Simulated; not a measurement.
# Ca2Cr2O8, PBE: a self-consistent calculation at fixed positions

Program: an electronic-structure code (development build), plane waves with its own PAW datasets. The cell is a known structure type with other elements put in, then strained and with its atoms displaced. It was generated, and needn't be a real material.

## Input

Lengths are in Å, energies in eV and positions fractional. Keys for the starting density, mixing and convergence are left out.

```yaml
crystal:
  lattice:
    - [-0.101918, 0.091731, 5.162608]
    - [5.135631, 0.099018, -0.014665]
    - [2.622757, 5.364187, 2.672437]
  atoms:
    - { symbol: Ca, position: [0.378727, 0.629067, 0.228058] }
    - { symbol: Ca, position: [0.615426, 0.359987, 0.772821] }
    - { symbol: Cr, position: [0.896069, 0.13014, 0.22787] }
    - { symbol: Cr, position: [0.128246, 0.865221, 0.754004] }
    - { symbol: O, position: [0.248839, 0.946803, 0.928486] }
    - { symbol: O, position: [0.822725, 0.628088, 0.935581] }
    - { symbol: O, position: [0.747321, 0.05524, 0.078759] }
    - { symbol: O, position: [0.18885, 0.377634, 0.07184] }
    - { symbol: O, position: [0.623093, 0.287116, 0.433244] }
    - { symbol: O, position: [0.953206, 0.791422, 0.428361] }
    - { symbol: O, position: [0.395464, 0.719628, 0.559118] }
    - { symbol: O, position: [0.04865, 0.210375, 0.561201] }
kpoints:
  mp_grid: { grid: [4, 4, 4], shift: [0.5, 0.0, 0.5] }
magnetization:
  spin_polarized: false
scf:
  occupations: { method: fermi_dirac }
  lower_state_search: "off"
hamiltonian:
  pseudopotentials: { kind: paw }
  xc: pbe
basis:
  ecutwfc: 420
```

## Result

- Free energy: -14933.2966 eV per cell, -1244.4414 eV per atom (its zero depends on the PAW datasets)
- Energy extrapolated to zero smearing: -14933.2896 eV per cell
- Valence electrons: 96
- k-points at the start of the run: 32
- Spin: not polarised

Electrons near each atom are the smooth valence density's integral over a sphere (radii in Å: Ca 1.40, Cr 1.40, O 0.95). The spheres may overlap, only waves up to 11 Å⁻¹ are summed, and the values aren't ionic charges.

| Atom | Electrons |
|---|---|
| Ca 1 | 8.65 |
| Ca 2 | 8.63 |
| Cr 3 | 15.90 |
| Cr 4 | 15.57 |
| O 5 | 5.71 |
| O 6 | 5.79 |
| O 7 | 5.76 |
| O 8 | 5.83 |
| O 9 | 5.52 |
| O 10 | 5.60 |
| O 11 | 5.56 |
| O 12 | 5.57 |

Long-wave Fourier components of the smooth valence density, as its integral over the cell times exp(-iG·r), in electrons:

| h k l | d, Å | Re | Im |
|---|---|---|---|
| 0 0 1 | 5.263 | 3.48 | -0.94 |
| 1 0 1 | 4.702 | 11.8 | -1.14 |
| 0 1 1 | 4.687 | -8.57 | -0.50 |
| 1 0 0 | 4.567 | 12.3 | -1.23 |
| 0 1 0 | 4.541 | 8.29 | -0.04 |
| 1 -1 0 | 3.682 | 0.58 | 0.03 |
| 1 1 1 | 3.596 | -0.28 | 0.81 |
| 1 1 2 | 3.047 | -29.8 | -1.94 |
| 1 -1 -1 | 3.021 | -30.6 | 2.20 |
| 1 -1 1 | 3.014 | 30.5 | -1.37 |
| 1 0 2 | 2.953 | -7.18 | 0.02 |
| 0 1 2 | 2.952 | -10.9 | -1.27 |
| 1 1 0 | 2.897 | 29.9 | -0.59 |
| 1 0 -1 | 2.853 | -6.64 | 1.32 |

This state isn't known to be the ground state.
